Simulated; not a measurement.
# Dy2Cl2O4H4, PBE +U: a self-consistent calculation at fixed positions

Program: an electronic-structure code (development build), plane waves with its own PAW datasets. The cell is a known structure type with other elements put in, at an estimated volume. It was generated, and needn't be a real material.

## Input

Lengths are in Å, energies in eV and positions fractional. Keys for the starting density, mixing and convergence are left out.

```yaml
crystal:
  lattice:
    - [6.203995, 0.0, 0.0]
    - [0.0, 3.616917, 0.0]
    - [-1.937024, 0.0, 6.315616]
  atoms:
    - { symbol: Dy, position: [0.28667, 0.25, 0.11399], spin: 5.0 }
    - { symbol: Dy, position: [0.71333, 0.75, 0.88601], spin: -5.0 }
    - { symbol: Cl, position: [0.233, 0.75, 0.4283] }
    - { symbol: Cl, position: [0.767, 0.25, 0.5717] }
    - { symbol: O, position: [0.1046, 0.75, 0.9101] }
    - { symbol: O, position: [0.8954, 0.25, 0.0899] }
    - { symbol: H, position: [0.1276, 0.75, 0.7698] }
    - { symbol: H, position: [0.8724, 0.25, 0.2302] }
    - { symbol: O, position: [0.5498, 0.75, 0.163] }
    - { symbol: O, position: [0.4502, 0.25, 0.837] }
    - { symbol: H, position: [0.6611, 0.75, 0.303] }
    - { symbol: H, position: [0.3389, 0.25, 0.697] }
kpoints:
  mp_grid: { grid: [3, 5, 3], shift: [0.5, 0.5, 0.5] }
magnetization:
  spin_polarized: true
scf:
  occupations: { method: fermi_dirac, width: 0.0314 }
hamiltonian:
  pseudopotentials: { kind: paw }
  xc: pbe
  hubbard:
    sites: [{ species: Dy, l: f, u_eff: 4.55 }]
    projectors: all-electron-ortho-atomic
basis:
  ecutwfc: 420
```

## Result

- Free energy: -25716.3863 eV per cell, -2143.0322 eV per atom (its zero depends on the PAW datasets)
- Energy extrapolated to zero smearing: -25716.3863 eV per cell
- Valence electrons: 82
- k-points at the start of the run: 15
- Spin: collinear
- Total spin moment of the cell: about 0.0 μB

Electrons near each atom are the smooth valence density's integral over a sphere (radii in Å: Dy 1.40, Cl 1.28, O 0.95, H 0.66). The spheres may overlap, only waves up to 11 Å⁻¹ are summed, and the values aren't ionic charges. The spin moments are the program's own, from other spheres that don't overlap.

| Atom | Electrons | Spin moment, μB |
|---|---|---|
| Dy 1 | 17.73 | 4.93 |
| Dy 2 | 17.73 | -4.93 |
| Cl 3 | 6.26 | -0.01 |
| Cl 4 | 6.26 | 0.01 |
| O 5 | 5.89 | 0.00 |
| O 6 | 5.89 | 0.00 |
| H 7 | 1.02 | 0.00 |
| H 8 | 1.02 | 0.00 |
| O 9 | 5.88 | 0.00 |
| O 10 | 5.88 | 0.00 |
| H 11 | 1.02 | 0.00 |
| H 12 | 1.02 | 0.00 |

Long-wave Fourier components of the smooth valence density, as its integral over the cell times exp(-iG·r), in electrons:

| h k l | d, Å | Re | Im |
|---|---|---|---|
| 0 0 1 | 6.316 | 30.6 | 0.00 |
| 1 0 0 | 5.931 | -8.09 | 0.00 |
| 1 0 -1 | 5.141 | 12.6 | 0.00 |
| 1 0 1 | 3.803 | -18.4 | 0.00 |
| 1 0 -2 | 3.204 | 18.3 | 0.00 |
| 0 0 2 | 3.158 | 6.18 | 0.00 |
| 0 1 1 | 3.139 | -10.6 | 0.00 |
| 0 1 -1 | 3.139 | 10.6 | 0.00 |
| 1 1 0 | 3.088 | -14.8 | 0.00 |
| 1 -1 0 | 3.088 | 14.8 | 0.00 |
| 2 0 -1 | 3.050 | -11.8 | 0.00 |
| 2 0 0 | 2.966 | -19.8 | 0.00 |
| 1 1 -1 | 2.958 | -12.5 | 0.00 |
| 1 -1 -1 | 2.958 | 12.5 | 0.00 |

This state isn't known to be the ground state. An open f shell has many self-consistent states, and a run often ends in a higher one.
